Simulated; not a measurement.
# F6Cr2Sr2, PBE +U: a self-consistent calculation at fixed positions

Program: an electronic-structure code (development build), plane waves with its own PAW datasets. The cell is a known structure type with other elements put in, at an estimated volume. It was generated, and needn't be a real material.

## Input

Lengths are in Å, energies in eV and positions fractional. Keys for the starting density, mixing and convergence are left out.

```yaml
crystal:
  lattice:
    - [-2.972051, 2.972051, 3.939275]
    - [2.972051, -2.972051, 3.939275]
    - [2.972051, 2.972051, -3.939275]
  atoms:
    - { symbol: F, position: [0.75, 0.25, 0.5], spin: 0.0 }
    - { symbol: F, position: [0.25, 0.75, 0.5], spin: 0.0 }
    - { symbol: Cr, position: [0.5, 0.0, 0.5], spin: 3.0 }
    - { symbol: Cr, position: [0.0, 0.5, 0.5], spin: -3.0 }
    - { symbol: Sr, position: [0.25, 0.25, 0.0], spin: 0.0 }
    - { symbol: Sr, position: [0.75, 0.75, 0.0], spin: 0.0 }
    - { symbol: F, position: [0.732, 0.232, 0.964], spin: 0.0 }
    - { symbol: F, position: [0.232, 0.268, 0.5], spin: 0.0 }
    - { symbol: F, position: [0.268, 0.768, 0.036], spin: 0.0 }
    - { symbol: F, position: [0.768, 0.732, 0.5], spin: 0.0 }
kpoints:
  mp_grid: { grid: [4, 4, 4], shift: [0.5, 0.5, 0.5] }
magnetization:
  spin_polarized: true
scf:
  occupations: { method: methfessel_paxton, width: 0.1192 }
hamiltonian:
  pseudopotentials: { kind: paw }
  xc: pbe
  hubbard:
    projectors: all-electron-ortho-atomic
    sites: [{ species: Cr, l: d, u_eff: 3.35 }]
    double_counting: amf
basis:
  ecutwfc: 420
```

## Result

- Free energy: -18702.5662 eV per cell, -1870.2566 eV per atom (its zero depends on the PAW datasets)
- Energy extrapolated to zero smearing: -18702.5668 eV per cell
- Valence electrons: 90
- k-points at the start of the run: 32 (the crystal's symmetry wasn't imposed)
- Spin: collinear
- Total spin moment of the cell: about -0.7 μB

Electrons near each atom are the smooth valence density's integral over a sphere (radii in Å: F 0.96, Cr 1.40, Sr 1.40). The spheres may overlap, only waves up to 11 Å⁻¹ are summed, and the values aren't ionic charges. The spin moments are the program's own, from other spheres that don't overlap.

| Atom | Electrons | Spin moment, μB |
|---|---|---|
| F 1 | 6.77 | -0.01 |
| F 2 | 6.77 | -0.01 |
| Cr 3 | 13.77 | 0.00 |
| Cr 4 | 13.98 | -0.71 |
| Sr 5 | 7.96 | 0.04 |
| Sr 6 | 7.96 | 0.04 |
| F 7 | 6.74 | 0.00 |
| F 8 | 6.74 | 0.00 |
| F 9 | 6.74 | 0.00 |
| F 10 | 6.74 | 0.00 |

Long-wave Fourier components of the smooth valence density, as its integral over the cell times exp(-iG·r), in electrons:

| h k l | d, Å | Re | Im |
|---|---|---|---|
| 0 1 0 | 4.745 | -0.17 | 0.00 |
| 0 1 -1 | 4.745 | 0.16 | 0.00 |
| 1 0 0 | 4.745 | 0.18 | 0.00 |
| 1 0 -1 | 4.745 | -0.19 | 0.00 |
| 0 0 1 | 4.203 | -22.4 | 0.00 |
| 1 -1 0 | 4.203 | -22.5 | 0.00 |
| 1 1 -1 | 3.939 | 22.2 | 0.00 |
| 1 -1 1 | 2.972 | 17.6 | 0.00 |
| 1 -1 -1 | 2.972 | 17.6 | 0.00 |
| 0 2 -1 | 2.874 | -16.7 | 0.00 |
| 1 1 0 | 2.874 | -16.7 | 0.00 |
| 1 1 -2 | 2.874 | -16.7 | 0.00 |
| 2 0 -1 | 2.874 | -16.7 | 0.00 |
| 0 1 1 | 2.519 | 4.42 | 0.00 |

This state isn't known to be the ground state.
